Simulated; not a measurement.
# Nb4Hf6Ga6, r2SCAN: a self-consistent calculation at fixed positions

Program: an electronic-structure code (development build), plane waves with its own PAW datasets. The cell is strained, with displaced atoms. It was generated, and needn't be a real material.

## Input

Lengths are in Å, energies in eV and positions fractional. Keys for the starting density, mixing and convergence are left out.

```yaml
crystal:
  lattice:
    - [4.049464, 6.930368, -0.014812]
    - [-4.054824, 6.933463, -0.001235]
    - [-0.009387, -0.006405, 5.584667]
  atoms:
    - { symbol: Nb, position: [0.343239, 0.337204, 0.023992] }
    - { symbol: Nb, position: [0.666286, 0.673866, 0.480682] }
    - { symbol: Nb, position: [0.644453, 0.69009, 0.000785] }
    - { symbol: Nb, position: [0.329784, 0.33273, 0.502596] }
    - { symbol: Hf, position: [0.221517, 0.771559, 0.235083] }
    - { symbol: Hf, position: [0.255271, 0.988507, 0.758969] }
    - { symbol: Hf, position: [0.986193, 0.251029, 0.288324] }
    - { symbol: Hf, position: [0.748264, 0.242754, 0.763293] }
    - { symbol: Hf, position: [0.744571, 0.010432, 0.259162] }
    - { symbol: Hf, position: [0.999104, 0.764369, 0.730609] }
    - { symbol: Ga, position: [0.621588, 0.367525, 0.256656] }
    - { symbol: Ga, position: [0.609171, 0.004232, 0.767619] }
    - { symbol: Ga, position: [0.996279, 0.623933, 0.257774] }
    - { symbol: Ga, position: [0.38583, 0.613943, 0.732656] }
    - { symbol: Ga, position: [0.412075, 0.975119, 0.246086] }
    - { symbol: Ga, position: [0.012879, 0.376244, 0.783985] }
kpoints:
  mp_grid: { grid: [3, 3, 3], shift: [0.0, 0.5, 0.0] }
magnetization:
  spin_polarized: false
scf:
  occupations: { method: methfessel_paxton, width: 0.0849 }
  lower_state_search: "off"
hamiltonian:
  pseudopotentials: { kind: paw }
  xc: r2scan
basis:
  ecutwfc: 500
```

## Result

- Free energy: -135400.6900 eV per cell, -8462.5431 eV per atom (its zero depends on the PAW datasets)
- Energy extrapolated to zero smearing: -135400.6909 eV per cell
- Valence electrons: 286
- k-points at the start of the run: 14
- Spin: not polarised

Electrons near each atom are the smooth valence density's integral over a sphere (radii in Å: Nb 1.40, Hf 1.40, Ga 1.40). The spheres may overlap, only waves up to 11 Å⁻¹ are summed, and the values aren't ionic charges.

| Atom | Electrons |
|---|---|
| Nb 1 | 11.23 |
| Nb 2 | 11.27 |
| Nb 3 | 11.30 |
| Nb 4 | 11.21 |
| Hf 5 | 23.84 |
| Hf 6 | 23.83 |
| Hf 7 | 23.81 |
| Hf 8 | 23.82 |
| Hf 9 | 23.90 |
| Hf 10 | 23.81 |
| Ga 11 | 12.47 |
| Ga 12 | 12.43 |
| Ga 13 | 12.37 |
| Ga 14 | 12.36 |
| Ga 15 | 12.46 |
| Ga 16 | 12.25 |

Long-wave Fourier components of the smooth valence density, as its integral over the cell times exp(-iG·r), in electrons:

| h k l | d, Å | Re | Im |
|---|---|---|---|
| 0 1 0 | 6.999 | 22.4 | 1.53 |
| 1 0 0 | 6.994 | 12.2 | 2.97 |
| 1 1 0 | 6.932 | 18.4 | 4.39 |
| 0 0 1 | 5.585 | -2.53 | -2.64 |
| 1 0 -1 | 4.373 | -12.4 | -0.54 |
| 0 1 1 | 4.369 | 1.67 | 1.85 |
| 0 1 -1 | 4.362 | 2.71 | 0.39 |
| 1 0 1 | 4.356 | -1.89 | -4.11 |
| 1 1 -1 | 4.354 | -1.33 | -2.11 |
| 1 1 1 | 4.344 | 1.79 | 0.41 |
| 1 -1 0 | 4.052 | -39.8 | -0.09 |
| 1 2 0 | 4.016 | -24.5 | -3.09 |
| 2 1 0 | 4.013 | -24.7 | 0.85 |
| 0 2 0 | 3.499 | -35.5 | 11.9 |

This state isn't known to be the ground state.
